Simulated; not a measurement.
# Lu2Br2O2, PBE: a self-consistent calculation at fixed positions

Program: an electronic-structure code (development build), plane waves with its own PAW datasets. The cell matches entry 2214421 of the Crystallography Open Database, at 1.015 times its volume per atom.

## Input

Lengths are in Å, energies in eV and positions fractional. Keys for the starting density, mixing and convergence are left out.

```yaml
crystal:
  lattice:
    - [3.783797, 0.0, 0.0]
    - [0.0, 3.783797, 0.0]
    - [0.0, 0.0, 8.396601]
  atoms:
    - { symbol: Lu, position: [0.75, 0.75, 0.36724] }
    - { symbol: Lu, position: [0.25, 0.25, 0.63276] }
    - { symbol: Br, position: [0.25, 0.25, 0.1718] }
    - { symbol: Br, position: [0.75, 0.75, 0.8282] }
    - { symbol: O, position: [0.75, 0.25, 0.5] }
    - { symbol: O, position: [0.25, 0.75, 0.5] }
kpoints:
  mp_grid: { grid: [5, 5, 2], shift: [0.5, 0.5, 0.0] }
magnetization:
  spin_polarized: false
scf:
  occupations: { method: fermi_dirac }
  lower_state_search: "off"
hamiltonian:
  pseudopotentials: { kind: paw }
  xc: pbe
basis:
  ecutwfc: 420
```

## Result

- Free energy: -36178.0184 eV per cell, -6029.6697 eV per atom (its zero depends on the PAW datasets)
- Energy extrapolated to zero smearing: -36178.0184 eV per cell
- Valence electrons: 76
- k-points at the start of the run: 12
- Spin: not polarised

Electrons near each atom are the smooth valence density's integral over a sphere (radii in Å: Lu 1.40, Br 1.40, O 0.95). The spheres may overlap, only waves up to 11 Å⁻¹ are summed, and the values aren't ionic charges.

| Atom | Electrons |
|---|---|
| Lu 1 | 23.02 |
| Lu 2 | 23.02 |
| Br 3 | 6.11 |
| Br 4 | 6.11 |
| O 5 | 5.80 |
| O 6 | 5.80 |

Long-wave Fourier components of the smooth valence density, as its integral over the cell times exp(-iG·r), in electrons:

| h k l | d, Å | Re | Im |
|---|---|---|---|
| 0 0 1 | 8.397 | -37.2 | 0.00 |
| 0 0 2 | 4.198 | 1.85 | 0.00 |
| 0 1 1 | 3.450 | 20.9 | 0.00 |
| 0 1 -1 | 3.450 | -20.9 | 0.00 |
| 1 0 1 | 3.450 | 20.9 | 0.00 |
| 1 0 -1 | 3.450 | -20.9 | 0.00 |
| 0 1 2 | 2.811 | -37.2 | 0.00 |
| 0 1 -2 | 2.811 | 37.2 | 0.00 |
| 1 0 2 | 2.811 | -37.2 | 0.00 |
| 1 0 -2 | 2.811 | 37.2 | 0.00 |
| 0 0 3 | 2.799 | 13.0 | 0.00 |
| 1 1 0 | 2.675 | -28.0 | 0.00 |
| 1 -1 0 | 2.675 | 28.0 | 0.00 |
| 1 1 1 | 2.549 | 10.9 | 0.00 |

This state isn't known to be the ground state.
